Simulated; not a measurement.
# Tl4Pb2Hf2S8, PBEsol: a self-consistent calculation at fixed positions

Program: an electronic-structure code (development build), plane waves with its own PAW datasets. The cell is disordered. It was generated, and needn't be a real material.

## Input

Lengths are in Å, energies in eV and positions fractional. Keys for the starting density, mixing and convergence are left out.

```yaml
crystal:
  lattice:
    - [7.185685, 0.305759, -0.362076]
    - [-0.099394, 7.689698, -0.687333]
    - [0.74344, -0.831407, 7.443529]
  atoms:
    - { symbol: Tl, position: [0.886617, 0.518006, 0.491623] }
    - { symbol: Tl, position: [0.363115, 0.089174, 0.632135] }
    - { symbol: Tl, position: [0.73912, 0.236665, 0.78678] }
    - { symbol: Tl, position: [0.742508, 0.586985, 0.121786] }
    - { symbol: Pb, position: [0.76349, 0.915795, 0.447399] }
    - { symbol: Pb, position: [0.747795, 0.202284, 0.199045] }
    - { symbol: Hf, position: [0.402265, 0.558202, 0.832947] }
    - { symbol: Hf, position: [0.070872, 0.871127, 0.086461] }
    - { symbol: S, position: [0.191473, 0.75028, 0.573422] }
    - { symbol: S, position: [0.486752, 0.955184, 0.933006] }
    - { symbol: S, position: [0.051227, 0.166745, 0.431382] }
    - { symbol: S, position: [0.37633, 0.095557, 0.257554] }
    - { symbol: S, position: [0.358377, 0.654229, 0.251099] }
    - { symbol: S, position: [0.437538, 0.408186, 0.427285] }
    - { symbol: S, position: [0.100218, 0.213542, 0.934038] }
    - { symbol: S, position: [0.795191, 0.803951, 0.788258] }
kpoints:
  mp_grid: { grid: [3, 3, 3], shift: [0.0, 0.5, 0.0] }
magnetization:
  spin_polarized: false
scf:
  occupations: { method: methfessel_paxton, width: 0.0105 }
  lower_state_search: "off"
hamiltonian:
  pseudopotentials: { kind: paw }
  xc: pbesol
basis:
  ecutwfc: 420
```

## Result

- Free energy: -106964.2516 eV per cell, -6685.2657 eV per atom (its zero depends on the PAW datasets)
- Energy extrapolated to zero smearing: -106964.2516 eV per cell
- Valence electrons: 180
- k-points at the start of the run: 14
- Spin: not polarised

Electrons near each atom are the smooth valence density's integral over a sphere (radii in Å: Tl 1.40, Pb 1.40, Hf 1.40, S 1.32). The spheres may overlap, only waves up to 11 Å⁻¹ are summed, and the values aren't ionic charges.

| Atom | Electrons |
|---|---|
| Tl 1 | 11.26 |
| Tl 2 | 11.26 |
| Tl 3 | 11.24 |
| Tl 4 | 11.28 |
| Pb 5 | 11.96 |
| Pb 6 | 11.98 |
| Hf 7 | 23.47 |
| Hf 8 | 23.51 |
| S 9 | 5.04 |
| S 10 | 5.08 |
| S 11 | 5.15 |
| S 12 | 5.11 |
| S 13 | 5.04 |
| S 14 | 5.07 |
| S 15 | 5.06 |
| S 16 | 5.09 |

Long-wave Fourier components of the smooth valence density, as its integral over the cell times exp(-iG·r), in electrons:

| h k l | d, Å | Re | Im |
|---|---|---|---|
| 0 1 0 | 7.559 | 5.55 | 10.4 |
| 0 0 1 | 7.366 | 12.6 | 0.43 |
| 1 0 0 | 7.187 | -1.66 | 7.38 |
| 0 1 -1 | 5.902 | -5.04 | 28.4 |
| 1 1 0 | 5.326 | 33.0 | 6.88 |
| 1 0 1 | 5.283 | 15.7 | -32.1 |
| 1 -1 0 | 5.099 | 6.97 | -11.9 |
| 1 0 -1 | 5.016 | -12.3 | 15.8 |
| 0 1 1 | 4.814 | 3.86 | -1.76 |
| 1 -1 1 | 4.578 | -10.2 | -3.41 |
| 1 1 -1 | 4.544 | 37.2 | -2.86 |
| 1 1 1 | 4.119 | 31.9 | -1.01 |
| 1 -1 -1 | 3.890 | 26.9 | -5.93 |
| 0 2 0 | 3.779 | 11.1 | -13.1 |

This state isn't known to be the ground state.
